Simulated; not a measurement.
# Rb2NaCrF6, a composed functional: a self-consistent calculation at fixed positions

Program: an electronic-structure code (development build), plane waves with its own PAW datasets. The cell is a slab in vacuum. It was generated, and needn't be a real material.

## Input

Lengths are in Å, energies in eV and positions fractional. Keys for the starting density, mixing and convergence are left out.

```yaml
crystal:
  lattice:
    - [6.05888, 0.0, 0.0]
    - [3.034845, -5.231848, 0.0]
    - [0.0, 0.0, 16.097576]
  atoms:
    - { symbol: Rb, position: [0.490091, 0.442243, 0.192912] }
    - { symbol: Rb, position: [0.783022, 0.798813, 0.044583] }
    - { symbol: Na, position: [0.804335, 0.795453, 0.262766] }
    - { symbol: Cr, position: [0.119237, 0.10841, 0.11748] }
    - { symbol: F, position: [0.958376, 0.420756, 0.183191] }
    - { symbol: F, position: [0.310285, 0.245227, 0.036358] }
    - { symbol: F, position: [0.26225, 0.791569, 0.032305] }
    - { symbol: F, position: [0.954885, 0.979378, 0.183952] }
    - { symbol: F, position: [0.391495, 0.978052, 0.19279] }
    - { symbol: F, position: [0.828196, 0.299489, 0.045226] }
kpoints:
  mp_grid: { grid: [4, 4, 1], shift: [0.0, 0.5, 0.0] }
magnetization:
  spin_polarized: false
scf:
  occupations: { method: fermi_dirac }
  lower_state_search: "off"
hamiltonian:
  pseudopotentials: { kind: paw }
  xc: { exchange: { slater: 0.19, rpbe: 0.81 }, correlation: pbe }
basis:
  ecutwfc: 420
```

## Result

- Free energy: -16180.8334 eV per cell, -1618.0833 eV per atom (its zero depends on the PAW datasets)
- Energy extrapolated to zero smearing: -16180.6154 eV per cell
- Valence electrons: 83
- k-points at the start of the run: 8
- Spin: not polarised

Electrons near each atom are the smooth valence density's integral over a sphere (radii in Å: Rb 1.40, Na 1.40, Cr 1.40, F 0.96). The spheres may overlap, only waves up to 11 Å⁻¹ are summed, and the values aren't ionic charges.

| Atom | Electrons |
|---|---|
| Rb 1 | 7.46 |
| Rb 2 | 7.46 |
| Na 3 | 8.25 |
| Cr 4 | 13.89 |
| F 5 | 6.71 |
| F 6 | 6.62 |
| F 7 | 6.61 |
| F 8 | 6.74 |
| F 9 | 6.72 |
| F 10 | 6.66 |

Long-wave Fourier components of the smooth valence density, as the integral over the cell of the density times exp(-iG·r), in electrons:

| h k l | d, Å | Re | Im |
|---|---|---|---|
| 0 0 1 | 16.098 | 49.5 | -52.5 |
| 0 0 2 | 8.049 | -2.20 | -45.0 |
| 0 0 3 | 5.366 | -10.1 | -9.30 |
| 1 1 0 | 5.246 | -2.98 | -12.5 |
| 1 0 0 | 5.241 | 13.7 | -2.27 |
| 0 1 0 | 5.232 | 14.2 | -3.97 |
| 1 1 1 | 4.987 | -5.62 | -8.60 |
| 1 1 -1 | 4.987 | 8.99 | -14.8 |
| 1 0 1 | 4.984 | 10.0 | -16.9 |
| 1 0 -1 | 4.984 | 6.87 | 2.26 |
| 0 1 1 | 4.976 | 7.46 | -17.3 |
| 0 1 -1 | 4.976 | 9.84 | 2.03 |
| 1 1 2 | 4.395 | -11.2 | -7.14 |
| 1 1 -2 | 4.395 | 19.0 | -0.46 |

This state isn't known to be the ground state. Spin polarisation was switched off, and a magnetic state may lie much lower.
